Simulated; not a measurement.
# IrAu, a composed functional +U: a self-consistent calculation at fixed positions

Program: an electronic-structure code (development build), plane waves with its own PAW datasets. The cell is a known structure type with other elements put in, then strained and with its atoms displaced. It was generated, and needn't be a real material.

## Input

Lengths are in Å, energies in eV and positions fractional. Keys for the starting density, mixing and convergence are left out.

```yaml
crystal:
  lattice:
    - [3.218676, 0.025434, 0.007571]
    - [0.025434, 3.198556, 0.030708]
    - [0.007571, 0.030708, 3.065978]
  atoms:
    - { symbol: Ir, position: [0.563814, 0.490822, 0.501534] }
    - { symbol: Au, position: [0.045629, 0.096468, 0.005132] }
kpoints:
  mp_grid: { grid: [6, 6, 6], shift: [0.5, 0.5, 0.5] }
magnetization:
  spin_polarized: false
scf:
  occupations: { method: gaussian, width: 0.0228 }
  lower_state_search: "off"
hamiltonian:
  pseudopotentials: { kind: paw }
  xc: { exchange: { pbe: 0.78, b88: 0.22 }, correlation: pbe }
  hubbard:
    projectors: all-electron-ortho-atomic
    sites: [{ species: Ir, l: d, u_eff: 2.82 }]
basis:
  ecutwfc: 420
```

## Result

- Free energy: -25098.4571 eV per cell, -12549.2285 eV per atom (its zero depends on the PAW datasets)
- Energy extrapolated to zero smearing: -25098.4568 eV per cell
- Valence electrons: 36
- k-points at the start of the run: 108
- Spin: not polarised

Electrons near each atom are the smooth valence density's integral over a sphere (radii in Å: Ir 1.40, Au 1.40). The spheres may overlap, only waves up to 11 Å⁻¹ are summed, and the values aren't ionic charges.

| Atom | Electrons |
|---|---|
| Ir 1 | 16.08 |
| Au 2 | 18.14 |

Eigenvalues of the Hubbard occupation matrices (for one spin):

- Ir 1 5d: 0.69 0.80 0.84 0.88 0.92

Long-wave Fourier components of the smooth valence density, as its integral over the cell times exp(-iG·r), in electrons:

| h k l | d, Å | Re | Im |
|---|---|---|---|
| 1 0 0 | 3.218 | 2.04 | 0.68 |
| 0 1 0 | 3.198 | -0.45 | -7.65 |
| 0 0 1 | 3.066 | 1.67 | -0.28 |
| 1 1 0 | 2.287 | 12.1 | -9.09 |
| 1 -1 0 | 2.251 | 14.2 | -0.44 |
| 0 1 1 | 2.235 | 13.6 | -4.64 |
| 1 0 1 | 2.225 | 14.2 | -5.33 |
| 1 0 -1 | 2.215 | 14.3 | -4.66 |
| 0 1 -1 | 2.192 | 13.5 | -3.95 |
| 1 1 1 | 1.848 | -0.92 | -3.18 |
| 1 -1 -1 | 1.823 | 1.30 | 4.11 |
| 1 1 -1 | 1.818 | -0.61 | -2.94 |
| 1 -1 1 | 1.805 | 1.45 | 3.75 |
| 2 0 0 | 1.609 | 6.36 | -5.09 |

This state isn't known to be the ground state.
